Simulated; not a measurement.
# Ni3YbB2, PBE +U: a self-consistent calculation at fixed positions

Program: an electronic-structure code (development build), plane waves with its own PAW datasets. The cell is a known structure type with other elements put in, at an estimated volume. It was generated, and needn't be a real material.

## Input

Lengths are in Å, energies in eV and positions fractional. Keys for the starting density, mixing and convergence are left out.

```yaml
crystal:
  lattice:
    - [4.92775078, 0.0, 0.0]
    - [-2.46387589, 4.26756035, 0.0]
    - [0.0, 0.0, 2.98531702]
  atoms:
    - { symbol: Ni, position: [0.5, 0.0, 0.5], spin: 2.0 }
    - { symbol: Ni, position: [0.5, 0.5, 0.5], spin: 2.0 }
    - { symbol: Ni, position: [0.0, 0.5, 0.5], spin: 2.0 }
    - { symbol: Yb, position: [0.0, 0.0, 0.0], spin: 1.0 }
    - { symbol: B, position: [0.3333, 0.6667, 0.0], spin: 0.0 }
    - { symbol: B, position: [0.6666, 0.3333, 0.0], spin: 0.0 }
kpoints:
  mp_grid: { grid: [4, 4, 6], shift: [0.0, 0.0, 0.0] }
magnetization:
  spin_polarized: true
scf:
  occupations: { method: fermi_dirac }
hamiltonian:
  pseudopotentials: { kind: paw }
  xc: pbe
  hubbard:
    projectors: all-electron-ortho-atomic
    sites:
      - { species: Ni, l: d, u_eff: 6.28 }
      - { species: Yb, l: f, u_eff: 5.46 }
basis:
  ecutwfc: 420
```

## Result

- Free energy: -31618.0223 eV per cell, -5269.6704 eV per atom (its zero depends on the PAW datasets)
- Energy extrapolated to zero smearing: -31617.9763 eV per cell
- Valence electrons: 84
- k-points at the start of the run: 28
- Spin: collinear, with every site's spin moment under 0.01 μB

Electrons near each atom are the smooth valence density's integral over a sphere (radii in Å: Ni 1.38, Yb 1.40, B 1.15). The spheres may overlap, only waves up to 11 Å⁻¹ are summed, and the values aren't ionic charges.

| Atom | Electrons |
|---|---|
| Ni 1 | 18.51 |
| Ni 2 | 18.51 |
| Ni 3 | 18.51 |
| Yb 4 | 22.24 |
| B 5 | 3.02 |
| B 6 | 3.02 |

Long-wave Fourier components of the smooth valence density, as its integral over the cell times exp(-iG·r), in electrons:

| h k l | d, Å | Re | Im |
|---|---|---|---|
| 0 1 0 | 4.268 | 1.87 | 0.00 |
| 1 0 0 | 4.268 | 1.86 | 0.00 |
| 1 -1 0 | 4.268 | 1.86 | 0.00 |
| 0 0 1 | 2.985 | -21.7 | 0.00 |
| 1 -2 0 | 2.464 | 3.91 | 0.00 |
| 1 1 0 | 2.464 | 3.91 | 0.00 |
| 2 -1 0 | 2.464 | 3.91 | 0.00 |
| 0 1 1 | 2.446 | 25.7 | 0.00 |
| 0 1 -1 | 2.446 | 25.7 | 0.00 |
| 1 0 1 | 2.446 | 25.7 | 0.00 |
| 1 0 -1 | 2.446 | 25.7 | 0.00 |
| 1 -1 1 | 2.446 | 25.7 | 0.00 |
| 1 -1 -1 | 2.446 | 25.7 | 0.00 |
| 0 2 0 | 2.134 | 45.4 | 0.00 |

This state isn't known to be the ground state.
